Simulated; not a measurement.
# Tl3Pd3, a composed functional: a self-consistent calculation at fixed positions

Program: an electronic-structure code (development build), plane waves with its own PAW datasets. The cell is a known structure type with other elements put in, at an estimated volume. It was generated, and needn't be a real material.

## Input

Lengths are in Å, energies in eV and positions fractional. Keys for the starting density, mixing and convergence are left out.

```yaml
crystal:
  lattice:
    - [2.775603, 4.807483, 0.0]
    - [-2.775603, 4.807483, 0.0]
    - [0.0, 0.0, 4.594477]
  atoms:
    - { symbol: Tl, position: [0.5, 0.5, 0.0] }
    - { symbol: Tl, position: [0.5, 0.0, 0.0] }
    - { symbol: Tl, position: [0.0, 0.5, 0.0] }
    - { symbol: Pd, position: [0.0, 0.0, 0.0] }
    - { symbol: Pd, position: [0.3333, 0.3334, 0.5] }
    - { symbol: Pd, position: [0.6666, 0.6667, 0.5] }
kpoints:
  mp_grid: { grid: [2, 2, 2], shift: [0, 0, 0] }
magnetization:
  spin_polarized: false
scf:
  occupations: { method: fermi_dirac, width: 0.023 }
hamiltonian:
  pseudopotentials: { kind: paw }
  xc: { preset: r2scan0, exx: 0.108 }
basis:
  ecutwfc: 500
```

## Result

The hybrid ran on the mesh above. Its free energy and density were then corrected to a 4×4×4 mesh, by adding the change that an r2SCAN run showed between the two meshes.

- Free energy: -55325.7628 eV per cell, -9220.9605 eV per atom (its zero depends on the PAW datasets)
- Valence electrons: 93
- k-points at the start of the run: 6
- Spin: not polarised

Electrons near each atom are the smooth valence density's integral over a sphere (radii in Å: Tl 1.40, Pd 1.40). The spheres may overlap, only waves up to 11 Å⁻¹ are summed, and the values aren't ionic charges.

| Atom | Electrons |
|---|---|
| Tl 1 | 11.62 |
| Tl 2 | 11.62 |
| Tl 3 | 11.62 |
| Pd 4 | 17.34 |
| Pd 5 | 17.32 |
| Pd 6 | 17.32 |

Long-wave Fourier components of the smooth valence density, as its integral over the cell times exp(-iG·r), in electrons:

| h k l | d, Å | Re | Im |
|---|---|---|---|
| 0 1 0 | 4.808 | -9.81 | 0.00 |
| 1 0 0 | 4.808 | -9.81 | 0.00 |
| 1 1 0 | 4.808 | -9.79 | 0.00 |
| 0 0 1 | 4.595 | 14.0 | 0.00 |
| 0 1 1 | 3.321 | 17.5 | 0.00 |
| 0 1 -1 | 3.321 | 17.5 | 0.00 |
| 1 0 1 | 3.321 | 17.5 | 0.00 |
| 1 0 -1 | 3.321 | 17.5 | 0.00 |
| 1 1 1 | 3.321 | 17.5 | 0.00 |
| 1 1 -1 | 3.321 | 17.5 | 0.00 |
| 1 -1 0 | 2.776 | 26.6 | 0.01 |
| 1 2 0 | 2.776 | 26.6 | -0.01 |
| 2 1 0 | 2.776 | 26.6 | 0.01 |
| 0 2 0 | 2.404 | 15.6 | 0.01 |

This state isn't known to be the ground state.
